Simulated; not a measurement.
# Au2Ir2N2Li4, a composed functional: a self-consistent calculation at fixed positions

Program: an electronic-structure code (development build), plane waves with its own PAW datasets. The cell is a stack of two films. It was generated, and needn't be a real material.

## Input

Lengths are in Å, energies in eV and positions fractional. Keys for the starting density, mixing and convergence are left out.

```yaml
crystal:
  lattice:
    - [2.980088, -0.00487, -0.010376]
    - [-0.721559, -4.546104, 0.012855]
    - [-0.036089, -0.023639, 10.354229]
  atoms:
    - { symbol: Au, position: [0.131013, 0.046622, 0.065637] }
    - { symbol: Au, position: [0.430846, 0.590974, 0.190622] }
    - { symbol: Ir, position: [0.087429, 0.417582, 0.926719] }
    - { symbol: Ir, position: [0.614879, 0.903, 0.341267] }
    - { symbol: "N", position: [0.629844, 0.42178, 0.564437] }
    - { symbol: "N", position: [0.106036, 0.902901, 0.698318] }
    - { symbol: Li, position: [0.104278, 0.417048, 0.678817] }
    - { symbol: Li, position: [0.612109, 0.921008, 0.58739] }
    - { symbol: Li, position: [0.118883, 0.414377, 0.420393] }
    - { symbol: Li, position: [0.596789, 0.92501, 0.842462] }
kpoints:
  mp_grid: { grid: [6, 4, 2], shift: [0.5, 0.5, 0.5] }
magnetization:
  spin_polarized: false
scf:
  occupations: { method: fermi_dirac }
  lower_state_search: "off"
hamiltonian:
  pseudopotentials: { kind: paw }
  xc:
    exchange: { pbe: { weight: 1.0, kappa: 1.049, mu: 0.1763 } }
    correlation: pbe
basis:
  ecutwfc: 420
```

## Result

- Free energy: -51482.4186 eV per cell, -5148.2419 eV per atom (its zero depends on the PAW datasets)
- Energy extrapolated to zero smearing: -51482.2233 eV per cell
- Valence electrons: 94
- k-points at the start of the run: 24
- Spin: not polarised

Electrons near each atom are the smooth valence density's integral over a sphere (radii in Å: Au 1.40, Ir 1.40, N 1.02, Li 1.40). The spheres may overlap, only waves up to 11 Å⁻¹ are summed, and the values aren't ionic charges.

| Atom | Electrons |
|---|---|
| Au 1 | 18.08 |
| Au 2 | 18.26 |
| Ir 3 | 15.91 |
| Ir 4 | 16.09 |
| N 5 | 4.45 |
| N 6 | 4.46 |
| Li 7 | 3.63 |
| Li 8 | 3.68 |
| Li 9 | 3.14 |
| Li 10 | 3.13 |

Long-wave Fourier components of the smooth valence density, as its integral over the cell times exp(-iG·r), in electrons:

| h k l | d, Å | Re | Im |
|---|---|---|---|
| 0 0 1 | 10.354 | 18.4 | -19.0 |
| 0 0 2 | 5.177 | 1.29 | -4.29 |
| 0 1 0 | 4.547 | 0.96 | 5.10 |
| 0 1 1 | 4.170 | 9.18 | -12.6 |
| 0 1 -1 | 4.156 | -15.1 | -4.28 |
| 0 0 3 | 3.451 | 7.64 | 4.08 |
| 0 1 2 | 3.424 | 2.97 | -17.0 |
| 0 1 -2 | 3.409 | 1.61 | -15.8 |
| 1 0 0 | 2.944 | -1.43 | -11.7 |
| 1 0 -1 | 2.836 | 14.3 | -33.1 |
| 1 0 1 | 2.827 | 13.6 | -1.19 |
| 0 1 3 | 2.755 | 17.6 | -24.2 |
| 0 1 -3 | 2.743 | 17.4 | 21.1 |
| 1 -1 0 | 2.667 | 7.30 | 20.5 |

This state isn't known to be the ground state.
